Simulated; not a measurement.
# O6B2Cs2H4, a composed functional: a self-consistent calculation at fixed positions

Program: an electronic-structure code (development build), plane waves with its own PAW datasets. The cell is a known structure type with other elements put in, then strained and with its atoms displaced. It was generated, and needn't be a real material.

## Input

Lengths are in Å, energies in eV and positions fractional. Keys for the starting density, mixing and convergence are left out.

```yaml
crystal:
  lattice:
    - [5.834665, 0.078792, 0.05858]
    - [0.072922, 5.414992, 0.029906]
    - [0.052385, 0.028895, 5.219275]
  atoms:
    - { symbol: O, position: [0.251153, 0.999654, 0.661471] }
    - { symbol: O, position: [0.255048, 0.548676, 0.641938] }
    - { symbol: O, position: [0.745492, 0.034286, 0.328244] }
    - { symbol: O, position: [0.74126, 0.43037, 0.346451] }
    - { symbol: B, position: [0.237855, 0.739028, 0.80149] }
    - { symbol: B, position: [0.752826, 0.2544, 0.196355] }
    - { symbol: O, position: [0.265256, 0.756272, 0.017047] }
    - { symbol: O, position: [0.755139, 0.241601, 0.9623] }
    - { symbol: Cs, position: [0.755296, 0.752871, 0.879871] }
    - { symbol: Cs, position: [0.233903, 0.233912, 0.114962] }
    - { symbol: H, position: [0.467031, 0.729165, 0.386835] }
    - { symbol: H, position: [0.036532, 0.74775, 0.387335] }
    - { symbol: H, position: [0.972989, 0.280619, 0.678445] }
    - { symbol: H, position: [0.550453, 0.254981, 0.637468] }
kpoints:
  mp_grid: { grid: [3, 4, 4], shift: [0.0, 0.5, 0.5] }
magnetization:
  spin_polarized: false
scf:
  occupations: { method: methfessel_paxton, width: 0.1119 }
  lower_state_search: "off"
hamiltonian:
  pseudopotentials: { kind: paw }
  xc: { exchange: rpbe, correlation: lyp }
basis:
  ecutwfc: 420
```

## Result

- Free energy: -15136.1060 eV per cell, -1081.1504 eV per atom (its zero depends on the PAW datasets)
- Energy extrapolated to zero smearing: -15136.1077 eV per cell
- Valence electrons: 64
- k-points at the start of the run: 24
- Spin: not polarised

Electrons near each atom are the smooth valence density's integral over a sphere (radii in Å: O 0.95, B 1.15, Cs 1.40, H 0.66). The spheres may overlap, only waves up to 11 Å⁻¹ are summed, and the values aren't ionic charges.

| Atom | Electrons |
|---|---|
| O 1 | 5.53 |
| O 2 | 5.73 |
| O 3 | 5.71 |
| O 4 | 5.85 |
| B 5 | 6.18 |
| B 6 | 6.85 |
| O 7 | 6.08 |
| O 8 | 5.96 |
| Cs 9 | 6.80 |
| Cs 10 | 6.81 |
| H 11 | 0.35 |
| H 12 | 0.36 |
| H 13 | 0.36 |
| H 14 | 0.33 |

Long-wave Fourier components of the smooth valence density, as its integral over the cell times exp(-iG·r), in electrons:

| h k l | d, Å | Re | Im |
|---|---|---|---|
| 1 0 0 | 5.832 | 0.08 | 0.08 |
| 0 1 0 | 5.413 | 1.47 | -1.80 |
| 0 0 1 | 5.218 | 7.08 | 0.64 |
| 1 1 0 | 4.022 | 9.98 | -0.93 |
| 1 0 1 | 3.928 | 12.4 | 0.71 |
| 1 -1 0 | 3.916 | -9.55 | 0.68 |
| 1 0 -1 | 3.851 | -11.1 | 0.11 |
| 0 1 1 | 3.777 | -7.75 | 0.18 |
| 0 1 -1 | 3.737 | 10.7 | 0.89 |
| 1 1 1 | 3.219 | 2.61 | -2.13 |
| 1 1 -1 | 3.153 | 1.87 | -0.11 |
| 1 -1 1 | 3.140 | -1.81 | 1.42 |
| 1 -1 -1 | 3.123 | -3.36 | -0.02 |
| 2 0 0 | 2.916 | -32.9 | 0.09 |

This state isn't known to be the ground state.
